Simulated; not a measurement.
# PtMg, r2SCAN: a self-consistent calculation at fixed positions

Program: an electronic-structure code (development build), plane waves with its own PAW datasets. The cell is a known structure type with other elements put in, at an estimated volume, with no exact symmetry. It was generated, and needn't be a real material.

## Input

Lengths are in Å, energies in eV and positions fractional. Keys for the starting density, mixing and convergence are left out.

```yaml
crystal:
  lattice:
    - [3.12907524, 0.04696782, -0.01883054]
    - [0.04696782, 3.16191719, -0.11106903]
    - [-0.01883054, -0.11106903, 3.20154876]
  atoms:
    - { symbol: Pt, position: [0.513581, 0.530649, 0.490948] }
    - { symbol: Mg, position: [0.997898, 0.998117, 0.010926] }
kpoints:
  mp_grid: { grid: [6, 6, 6], shift: [0.5, 0.0, 0.0] }
magnetization:
  spin_polarized: false
scf:
  occupations: { method: methfessel_paxton, width: 0.09 }
  lower_state_search: "off"
hamiltonian:
  pseudopotentials: { kind: paw }
  xc: r2scan
basis:
  ecutwfc: 500
```

## Result

- Free energy: -14464.8646 eV per cell, -7232.4323 eV per atom (its zero depends on the PAW datasets)
- Energy extrapolated to zero smearing: -14464.8645 eV per cell
- Valence electrons: 28
- k-points at the start of the run: 108
- Spin: not polarised

Electrons near each atom are the smooth valence density's integral over a sphere (radii in Å: Pt 1.40, Mg 1.40). The spheres may overlap, only waves up to 11 Å⁻¹ are summed, and the values aren't ionic charges.

| Atom | Electrons |
|---|---|
| Pt 1 | 17.02 |
| Mg 2 | 9.30 |

Long-wave Fourier components of the smooth valence density, as its integral over the cell times exp(-iG·r), in electrons:

| h k l | d, Å | Re | Im |
|---|---|---|---|
| 0 0 1 | 3.196 | -4.21 | -1.17 |
| 0 1 0 | 3.155 | -3.93 | 2.29 |
| 1 0 0 | 3.128 | -4.04 | 1.07 |
| 0 1 -1 | 2.328 | 14.1 | -1.49 |
| 1 1 0 | 2.255 | 13.6 | -1.97 |
| 1 0 -1 | 2.247 | 13.7 | -0.58 |
| 1 0 1 | 2.224 | 13.6 | -0.55 |
| 1 -1 0 | 2.189 | 13.4 | 0.80 |
| 0 1 1 | 2.171 | 13.2 | -1.33 |
| 1 1 -1 | 1.894 | 0.09 | 2.42 |
| 1 -1 1 | 1.842 | 0.06 | -1.25 |
| 1 1 1 | 1.795 | 0.31 | 0.90 |
| 1 -1 -1 | 1.773 | 0.27 | 0.12 |
| 0 0 2 | 1.598 | 8.73 | -0.22 |

This state isn't known to be the ground state.
